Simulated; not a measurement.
# EuB6, r2SCAN: a self-consistent calculation at fixed positions

Program: an electronic-structure code (development build), plane waves with its own PAW datasets. The cell is a known structure type with other elements put in, then strained and with its atoms displaced. It was generated, and needn't be a real material.

## Input

Lengths are in Å, energies in eV and positions fractional. Keys for the starting density, mixing and convergence are left out.

```yaml
crystal:
  lattice:
    - [4.145759, -0.004318, -0.000934]
    - [-0.004318, 4.132329, -0.002849]
    - [-0.000934, -0.002849, 4.119518]
  atoms:
    - { symbol: Eu, position: [0.976672, 0.003695, 0.017594] }
    - { symbol: B, position: [0.47791, 0.483122, 0.164207] }
    - { symbol: B, position: [0.472268, 0.469631, 0.824994] }
    - { symbol: B, position: [0.174803, 0.458372, 0.545905] }
    - { symbol: B, position: [0.779412, 0.470524, 0.520798] }
    - { symbol: B, position: [0.459241, 0.1476, 0.495435] }
    - { symbol: B, position: [0.512615, 0.772038, 0.481329] }
kpoints:
  mp_grid: { grid: [4, 4, 5], shift: [0.0, 0.0, 0.0] }
magnetization:
  spin_polarized: false
scf:
  occupations: { method: fermi_dirac }
  lower_state_search: standard
hamiltonian:
  pseudopotentials: { kind: paw }
  xc: r2scan
basis:
  ecutwfc: 500
```

## Result

- Free energy: -9714.1827 eV per cell, -1387.7404 eV per atom (its zero depends on the PAW datasets)
- Energy extrapolated to zero smearing: -9714.1212 eV per cell
- Valence electrons: 35
- k-points at the start of the run: 42
- Spin: not polarised

Electrons near each atom are the smooth valence density's integral over a sphere (radii in Å: Eu 1.40, B 1.15). The spheres may overlap, only waves up to 11 Å⁻¹ are summed, and the values aren't ionic charges.

| Atom | Electrons |
|---|---|
| Eu 1 | 14.70 |
| B 2 | 3.55 |
| B 3 | 3.80 |
| B 4 | 3.44 |
| B 5 | 3.49 |
| B 6 | 3.42 |
| B 7 | 3.57 |

Long-wave Fourier components of the smooth valence density, as the integral over the cell of the density times exp(-iG·r), in electrons:

| h k l | d, Å | Re | Im |
|---|---|---|---|
| 1 0 0 | 4.146 | 5.27 | 0.97 |
| 0 1 0 | 4.132 | 5.62 | -1.41 |
| 0 0 1 | 4.120 | 5.98 | -0.72 |
| 1 -1 0 | 2.930 | 10.6 | 1.83 |
| 1 1 0 | 2.924 | 9.62 | 1.09 |
| 1 0 -1 | 2.923 | 9.27 | 1.84 |
| 1 0 1 | 2.921 | 10.0 | 0.55 |
| 0 1 -1 | 2.920 | 9.13 | 1.62 |
| 0 1 1 | 2.915 | 9.82 | -1.85 |
| 1 -1 1 | 2.388 | 9.52 | 0.34 |
| 1 -1 -1 | 2.387 | 9.28 | 2.04 |
| 1 1 -1 | 2.386 | 10.2 | 2.81 |
| 1 1 1 | 2.383 | 9.83 | 0.92 |
| 2 0 0 | 2.073 | 7.39 | 2.11 |

This state isn't known to be the ground state. Spin polarisation was switched off, and a magnetic state may lie much lower.
